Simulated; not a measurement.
# TmS2Na, r2SCAN: a self-consistent calculation at fixed positions

Program: an electronic-structure code (development build), plane waves with its own PAW datasets. The cell is disordered. It was generated, and needn't be a real material.

## Input

Lengths are in Å, energies in eV and positions fractional. Keys for the starting density, mixing and convergence are left out.

```yaml
crystal:
  lattice:
    - [4.399175, -0.587287, -0.269786]
    - [2.052318, 4.324952, -0.215745]
    - [0.246061, -0.658934, 4.922434]
  atoms:
    - { symbol: Tm, position: [0.187585, 0.145152, 0.643845] }
    - { symbol: S, position: [0.946955, 0.761342, 0.873991] }
    - { symbol: S, position: [0.421738, 0.349981, 0.154627] }
    - { symbol: Na, position: [0.805968, 0.679943, 0.347222] }
kpoints:
  mp_grid: { grid: [4, 4, 4], shift: [0.5, 0.0, 0.5] }
magnetization:
  spin_polarized: false
scf:
  occupations: { method: fermi_dirac }
  lower_state_search: standard
hamiltonian:
  pseudopotentials: { kind: paw }
  xc: r2scan
basis:
  ecutwfc: 500
```

## Result

- Free energy: -16226.3752 eV per cell, -4056.5938 eV per atom (its zero depends on the PAW datasets)
- Energy extrapolated to zero smearing: -16226.2007 eV per cell
- Valence electrons: 44
- k-points at the start of the run: 32
- Spin: not polarised

Electrons near each atom are the smooth valence density's integral over a sphere (radii in Å: Tm 1.40, S 1.32, Na 1.40). The spheres may overlap, only waves up to 11 Å⁻¹ are summed, and the values aren't ionic charges.

| Atom | Electrons |
|---|---|
| Tm 1 | 20.70 |
| S 2 | 5.27 |
| S 3 | 5.19 |
| Na 4 | 8.44 |

Long-wave Fourier components of the smooth valence density, as its integral over the cell times exp(-iG·r), in electrons:

| h k l | d, Å | Re | Im |
|---|---|---|---|
| 0 0 1 | 4.914 | -10.5 | 8.29 |
| 0 1 0 | 4.507 | 5.97 | -7.13 |
| 1 0 0 | 4.225 | 9.86 | -10.6 |
| 1 1 0 | 3.713 | -16.3 | -8.71 |
| 0 1 -1 | 3.607 | -16.8 | -7.07 |
| 1 0 1 | 3.292 | 10.6 | 13.1 |
| 1 0 -1 | 3.123 | -19.9 | -1.46 |
| 0 1 1 | 3.095 | 5.87 | 16.6 |
| 1 1 -1 | 3.081 | -2.25 | 13.7 |
| 1 1 1 | 2.857 | 18.5 | 10.1 |
| 1 -1 0 | 2.692 | 21.7 | -11.4 |
| 1 -1 1 | 2.497 | -9.61 | 9.56 |
| 0 0 2 | 2.457 | -6.09 | -7.76 |
| 0 1 -2 | 2.310 | 16.8 | 10.5 |

This state isn't known to be the ground state.
